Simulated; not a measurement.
# H8Al7ZrSr4, r2SCAN: a self-consistent calculation at fixed positions

Program: an electronic-structure code (development build), plane waves with its own PAW datasets. The cell is a crystal's, with a point defect. It was generated, and needn't be a real material.

## Input

Lengths are in Å, energies in eV and positions fractional. Keys for the starting density, mixing and convergence are left out.

```yaml
crystal:
  lattice:
    - [2.260923, 4.045132, -4.925944]
    - [-4.582428, 8.044262, -0.067217]
    - [2.269402, 3.969048, 4.866853]
  atoms:
    - { symbol: H, position: [0.116722, 0.168465, 0.24136] }
    - { symbol: H, position: [0.130923, 0.648222, 0.216205] }
    - { symbol: H, position: [0.638843, 0.145156, 0.722815] }
    - { symbol: H, position: [0.599996, 0.676623, 0.72807] }
    - { symbol: H, position: [0.38399, 0.317012, 0.311034] }
    - { symbol: H, position: [0.349119, 0.846072, 0.255571] }
    - { symbol: H, position: [0.92202, 0.324448, 0.77045] }
    - { symbol: H, position: [0.918446, 0.807509, 0.791134] }
    - { symbol: Al, position: [0.45629, 0.167011, 0.908032] }
    - { symbol: Al, position: [0.4309, 0.683505, 0.864211] }
    - { symbol: Zr, position: [0.966306, 0.151481, 0.396668] }
    - { symbol: Al, position: [0.935979, 0.683172, 0.373436] }
    - { symbol: Al, position: [0.082817, 0.335526, 0.58378] }
    - { symbol: Al, position: [0.072154, 0.822809, 0.614235] }
    - { symbol: Al, position: [0.588373, 0.343164, 0.107093] }
    - { symbol: Al, position: [0.544842, 0.828069, 0.131337] }
    - { symbol: Sr, position: [0.996738, 0.974725, 0.037007] }
    - { symbol: Sr, position: [0.018778, 0.484925, 0.985815] }
    - { symbol: Sr, position: [0.474071, 0.00543, 0.479187] }
    - { symbol: Sr, position: [0.496225, 0.481344, 0.495744] }
kpoints:
  mp_grid: { grid: [3, 3, 3], shift: [0.0, 0.0, 0.5] }
magnetization:
  spin_polarized: false
scf:
  occupations: { method: cold, width: 0.0459 }
  lower_state_search: "off"
hamiltonian:
  pseudopotentials: { kind: paw }
  xc: r2scan
basis:
  ecutwfc: 500
```

## Result

- Free energy: -22327.3250 eV per cell, -1116.3662 eV per atom (its zero depends on the PAW datasets)
- Energy extrapolated to zero smearing: -22327.3251 eV per cell
- Valence electrons: 81
- k-points at the start of the run: 14
- Spin: not polarised

Electrons near each atom are the smooth valence density's integral over a sphere (radii in Å: H 0.66, Al 1.40, Zr 1.40, Sr 1.40). The spheres may overlap, only waves up to 11 Å⁻¹ are summed, and the values aren't ionic charges.

| Atom | Electrons |
|---|---|
| H 1 | 0.88 |
| H 2 | 0.67 |
| H 3 | 0.65 |
| H 4 | 0.74 |
| H 5 | 0.62 |
| H 6 | 0.72 |
| H 7 | 0.66 |
| H 8 | 0.69 |
| Al 9 | 2.02 |
| Al 10 | 2.32 |
| Zr 11 | 10.46 |
| Al 12 | 2.12 |
| Al 13 | 2.18 |
| Al 14 | 2.38 |
| Al 15 | 2.09 |
| Al 16 | 2.20 |
| Sr 17 | 8.02 |
| Sr 18 | 7.98 |
| Sr 19 | 8.02 |
| Sr 20 | 7.99 |

Long-wave Fourier components of the smooth valence density, as its integral over the cell times exp(-iG·r), in electrons:

| h k l | d, Å | Re | Im |
|---|---|---|---|
| 0 1 0 | 7.947 | 5.14 | -6.98 |
| 1 1 0 | 6.256 | 5.93 | -3.87 |
| 1 0 0 | 6.169 | 8.10 | -1.65 |
| 0 1 1 | 6.161 | -7.93 | 0.83 |
| 0 0 1 | 6.131 | -6.80 | -7.51 |
| 1 0 -1 | 4.896 | 13.6 | 4.58 |
| 1 1 1 | 4.602 | -7.13 | 0.70 |
| 1 2 0 | 4.208 | -0.86 | -6.06 |
| 1 1 -1 | 4.186 | -0.93 | 8.84 |
| 0 2 1 | 4.161 | -1.73 | 6.13 |
| 1 -1 -1 | 4.151 | -6.14 | 0.15 |
| 0 1 -1 | 4.134 | 0.23 | 11.2 |
| 1 -1 0 | 4.128 | 2.45 | 4.84 |
| 1 2 1 | 4.014 | 12.5 | 10.6 |

This state isn't known to be the ground state.
